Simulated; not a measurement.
# Os2Ga2La, a composed functional: a self-consistent calculation at fixed positions

Program: an electronic-structure code (development build), plane waves with its own PAW datasets. The cell is a known structure type with other elements put in, at an estimated volume. It was generated, and needn't be a real material.

## Input

Lengths are in Å, energies in eV and positions fractional. Keys for the starting density, mixing and convergence are left out.

```yaml
crystal:
  lattice:
    - [0.0, 4.330302, 0.0]
    - [4.330302, 0.0, 0.0]
    - [2.165151, 2.165151, -5.187133]
  atoms:
    - { symbol: Os, position: [0.75, 0.25, 0.5] }
    - { symbol: Os, position: [0.25, 0.75, 0.5] }
    - { symbol: Ga, position: [0.375, 0.375, 0.25] }
    - { symbol: Ga, position: [0.625, 0.625, 0.75] }
    - { symbol: La, position: [0.0, 0.0, 0.0] }
kpoints:
  mp_grid: { grid: [5, 5, 4], shift: [0.0, 0.0, 0.5] }
magnetization:
  spin_polarized: false
scf:
  occupations: { method: fermi_dirac }
  lower_state_search: "off"
hamiltonian:
  pseudopotentials: { kind: paw }
  xc: { exchange: r2scan, correlation: pbesol }
basis:
  ecutwfc: 500
```

## Result

- Free energy: -36687.7687 eV per cell, -7337.5537 eV per atom (its zero depends on the PAW datasets)
- Energy extrapolated to zero smearing: -36687.6942 eV per cell
- Valence electrons: 69
- k-points at the start of the run: 30
- Spin: not polarised

Electrons near each atom are the smooth valence density's integral over a sphere (radii in Å: Os 1.40, Ga 1.40, La 1.40). The spheres may overlap, only waves up to 11 Å⁻¹ are summed, and the values aren't ionic charges.

| Atom | Electrons |
|---|---|
| Os 1 | 14.83 |
| Os 2 | 14.83 |
| Ga 3 | 12.56 |
| Ga 4 | 12.56 |
| La 5 | 8.14 |

Long-wave Fourier components of the smooth valence density, as its integral over the cell times exp(-iG·r), in electrons:

| h k l | d, Å | Re | Im |
|---|---|---|---|
| 0 0 1 | 5.187 | -18.9 | 0.00 |
| 0 1 0 | 3.996 | -8.85 | 0.00 |
| 0 1 1 | 3.996 | -8.85 | 0.00 |
| 1 0 0 | 3.996 | -8.85 | 0.00 |
| 1 0 1 | 3.996 | -8.85 | 0.00 |
| 1 1 1 | 3.062 | 3.96 | 0.00 |
| 1 -1 0 | 3.062 | 3.96 | 0.00 |
| 0 1 2 | 2.702 | 15.3 | 0.00 |
| 0 1 -1 | 2.702 | 15.3 | 0.00 |
| 1 0 2 | 2.702 | 15.3 | 0.00 |
| 1 0 -1 | 2.702 | 15.3 | 0.00 |
| 1 1 0 | 2.637 | 18.8 | 0.00 |
| 1 1 2 | 2.637 | 18.8 | 0.00 |
| 1 -1 1 | 2.637 | 18.8 | 0.00 |

This state isn't known to be the ground state.
